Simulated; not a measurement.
# CdNa4Ga2, r2SCAN: a self-consistent calculation at fixed positions

Program: an electronic-structure code (development build), plane waves with its own PAW datasets. The cell is a known structure type with other elements put in, then strained and with its atoms displaced. It was generated, and needn't be a real material.

## Input

Lengths are in Å, energies in eV and positions fractional. Keys for the starting density, mixing and convergence are left out.

```yaml
crystal:
  lattice:
    - [2.852872, 4.894716, 0.003537]
    - [-2.856484, 4.896801, -0.006418]
    - [-2.839518, 1.630325, 9.027557]
  atoms:
    - { symbol: Cd, position: [0.998406, 0.018916, 0.019354] }
    - { symbol: Na, position: [0.397066, 0.20386, 0.182346] }
    - { symbol: Na, position: [0.598245, 0.774844, 0.819674] }
    - { symbol: Ga, position: [0.091988, 0.834933, 0.2933] }
    - { symbol: Ga, position: [0.924584, 0.20062, 0.723458] }
    - { symbol: Na, position: [0.271427, 0.552007, 0.631548] }
    - { symbol: Na, position: [0.795201, 0.44816, 0.382792] }
kpoints:
  mp_grid: { grid: [4, 4, 2], shift: [0.0, 0.0, 0.5] }
magnetization:
  spin_polarized: false
scf:
  occupations: { method: gaussian, width: 0.0181 }
  lower_state_search: "off"
hamiltonian:
  pseudopotentials: { kind: paw }
  xc: r2scan
basis:
  ecutwfc: 500
```

## Result

- Free energy: -21802.0760 eV per cell, -3114.5823 eV per atom (its zero depends on the PAW datasets)
- Energy extrapolated to zero smearing: -21802.0751 eV per cell
- Valence electrons: 82
- k-points at the start of the run: 16
- Spin: not polarised

Electrons near each atom are the smooth valence density's integral over a sphere (radii in Å: Cd 1.40, Na 1.40, Ga 1.40). The spheres may overlap, only waves up to 11 Å⁻¹ are summed, and the values aren't ionic charges.

| Atom | Electrons |
|---|---|
| Cd 1 | 18.76 |
| Na 2 | 8.16 |
| Na 3 | 8.17 |
| Ga 4 | 11.80 |
| Ga 5 | 11.73 |
| Na 6 | 8.21 |
| Na 7 | 8.19 |

Long-wave Fourier components of the smooth valence density, as its integral over the cell times exp(-iG·r), in electrons:

| h k l | d, Å | Re | Im |
|---|---|---|---|
| 0 0 1 | 9.033 | 8.48 | -1.53 |
| 1 0 0 | 4.853 | 24.8 | -1.26 |
| 0 1 1 | 4.851 | 28.7 | -8.02 |
| 1 1 0 | 4.818 | 26.7 | -6.53 |
| 0 1 0 | 4.641 | 14.4 | -2.74 |
| 1 0 -1 | 4.629 | 14.8 | 4.16 |
| 1 1 1 | 4.604 | 16.2 | -2.03 |
| 0 0 2 | 4.516 | -13.2 | -1.81 |
| 1 0 1 | 3.992 | -1.92 | -2.79 |
| 0 1 2 | 3.982 | -9.00 | -3.30 |
| 1 1 -1 | 3.969 | -5.63 | -0.49 |
| 0 1 -1 | 3.654 | 22.2 | 2.78 |
| 1 0 -2 | 3.642 | 22.6 | 1.42 |
| 1 1 2 | 3.632 | 22.4 | -3.07 |

This state isn't known to be the ground state.
